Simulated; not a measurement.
# ErRh2Si2, PBE: a self-consistent calculation at fixed positions

Program: an electronic-structure code (development build), plane waves with its own PAW datasets. The cell is a known structure type with other elements put in, at an estimated volume. It was generated, and needn't be a real material.

## Input

Lengths are in Å, energies in eV and positions fractional. Keys for the starting density, mixing and convergence are left out.

```yaml
crystal:
  lattice:
    - [0.0, 4.003657, 0.0]
    - [4.003657, 0.0, 0.0]
    - [2.001829, 2.001829, -5.00597]
  atoms:
    - { symbol: Er, position: [0.0, 0.0, 0.0] }
    - { symbol: Rh, position: [0.75, 0.25, 0.5] }
    - { symbol: Rh, position: [0.25, 0.75, 0.5] }
    - { symbol: Si, position: [0.383, 0.383, 0.234] }
    - { symbol: Si, position: [0.617, 0.617, 0.766] }
kpoints:
  mp_grid: { grid: [5, 5, 4], shift: [0.0, 0.0, 0.5] }
magnetization:
  spin_polarized: false
scf:
  occupations: { method: fermi_dirac }
  lower_state_search: "off"
hamiltonian:
  pseudopotentials: { kind: paw }
  xc: pbe
basis:
  ecutwfc: 420
```

## Result

- Free energy: -26168.7226 eV per cell, -5233.7445 eV per atom (its zero depends on the PAW datasets)
- Energy extrapolated to zero smearing: -26168.4308 eV per cell
- Valence electrons: 64
- k-points at the start of the run: 30
- Spin: not polarised

Electrons near each atom are the smooth valence density's integral over a sphere (radii in Å: Er 1.40, Rh 1.40, Si 1.40). The spheres may overlap, only waves up to 11 Å⁻¹ are summed, and the values aren't ionic charges.

| Atom | Electrons |
|---|---|
| Er 1 | 20.03 |
| Rh 2 | 16.57 |
| Rh 3 | 16.57 |
| Si 4 | 3.93 |
| Si 5 | 3.93 |

Long-wave Fourier components of the smooth valence density, as its integral over the cell times exp(-iG·r), in electrons:

| h k l | d, Å | Re | Im |
|---|---|---|---|
| 0 0 1 | 5.006 | -9.55 | 0.00 |
| 0 1 1 | 3.717 | 13.8 | 0.00 |
| 1 0 1 | 3.717 | 13.8 | 0.00 |
| 0 1 0 | 3.717 | 13.8 | 0.00 |
| 1 0 0 | 3.717 | 13.8 | 0.00 |
| 1 1 1 | 2.831 | -4.58 | 0.00 |
| 1 -1 0 | 2.831 | -4.57 | 0.00 |
| 0 1 2 | 2.563 | 13.7 | 0.00 |
| 1 0 2 | 2.563 | 13.7 | 0.00 |
| 0 1 -1 | 2.563 | 13.7 | 0.00 |
| 1 0 -1 | 2.563 | 13.7 | 0.00 |
| 0 0 2 | 2.503 | 29.5 | 0.00 |
| 1 1 2 | 2.464 | 30.2 | 0.00 |
| 1 -1 1 | 2.464 | 30.2 | 0.00 |

This state isn't known to be the ground state.
